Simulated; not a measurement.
# O4Zr2, ωPBEh: a self-consistent calculation at fixed positions

Program: an electronic-structure code (development build), plane waves with its own PAW datasets. The cell is strained, with displaced atoms. It was generated, and needn't be a real material.

## Input

Lengths are in Å, energies in eV and positions fractional. Keys for the starting density, mixing and convergence are left out.

```yaml
crystal:
  lattice:
    - [3.55661002, 0.00436583, -0.00567454]
    - [0.00436583, 3.61565191, -0.01558693]
    - [-0.00818694, -0.02248803, 5.15186453]
  atoms:
    - { symbol: O, position: [0.02144718, 0.50150514, 0.06113175] }
    - { symbol: O, position: [0.00367591, 0.47468135, 0.56367616] }
    - { symbol: O, position: [0.49282305, 0.03217755, 0.44931246] }
    - { symbol: O, position: [0.50643574, 0.00550378, 0.94262943] }
    - { symbol: Zr, position: [0.98251358, 0.98398528, 0.99629657] }
    - { symbol: Zr, position: [0.50130306, 0.46955564, 0.50357048] }
kpoints:
  mp_grid: { grid: [4, 3, 2], shift: [0, 0, 0] }
magnetization:
  spin_polarized: false
scf:
  occupations: { method: fermi_dirac }
hamiltonian:
  pseudopotentials: { kind: paw }
  xc: wpbeh
basis:
  ecutwfc: 420
```

## Result

The hybrid ran on the mesh above. Its free energy and density were then corrected to a 5×5×4 mesh, by adding the change that a PBE run showed between the two meshes.

- Free energy: -10640.6325 eV per cell, -1773.4388 eV per atom (its zero depends on the PAW datasets)
- Valence electrons: 48
- k-points at the start of the run: 14
- Spin: not polarised

Electrons near each atom are the smooth valence density's integral over a sphere (radii in Å: O 0.95, Zr 1.40). The spheres may overlap, only waves up to 11 Å⁻¹ are summed, and the values aren't ionic charges.

| Atom | Electrons |
|---|---|
| O 1 | 6.02 |
| O 2 | 6.08 |
| O 3 | 6.17 |
| O 4 | 6.10 |
| Zr 5 | 11.92 |
| Zr 6 | 12.37 |

Long-wave Fourier components of the smooth valence density, as its integral over the cell times exp(-iG·r), in electrons:

| h k l | d, Å | Re | Im |
|---|---|---|---|
| 0 0 1 | 5.152 | -0.06 | 0.72 |
| 0 1 0 | 3.615 | -0.02 | -2.59 |
| 1 0 0 | 3.557 | -0.10 | 0.01 |
| 0 1 -1 | 2.972 | 11.5 | 2.97 |
| 0 1 1 | 2.947 | 11.5 | 3.30 |
| 1 0 -1 | 2.931 | 11.9 | 0.58 |
| 1 0 1 | 2.922 | 11.1 | 0.39 |
| 0 0 2 | 2.576 | 22.5 | -0.66 |
| 1 1 0 | 2.538 | -6.81 | 2.86 |
| 1 -1 0 | 2.532 | -6.65 | -0.63 |
| 1 1 -1 | 2.285 | -0.49 | 0.80 |
| 1 -1 1 | 2.276 | -0.44 | 1.49 |
| 1 1 1 | 2.270 | 0.41 | 0.73 |
| 1 -1 -1 | 2.269 | 0.34 | 1.57 |

This state isn't known to be the ground state.
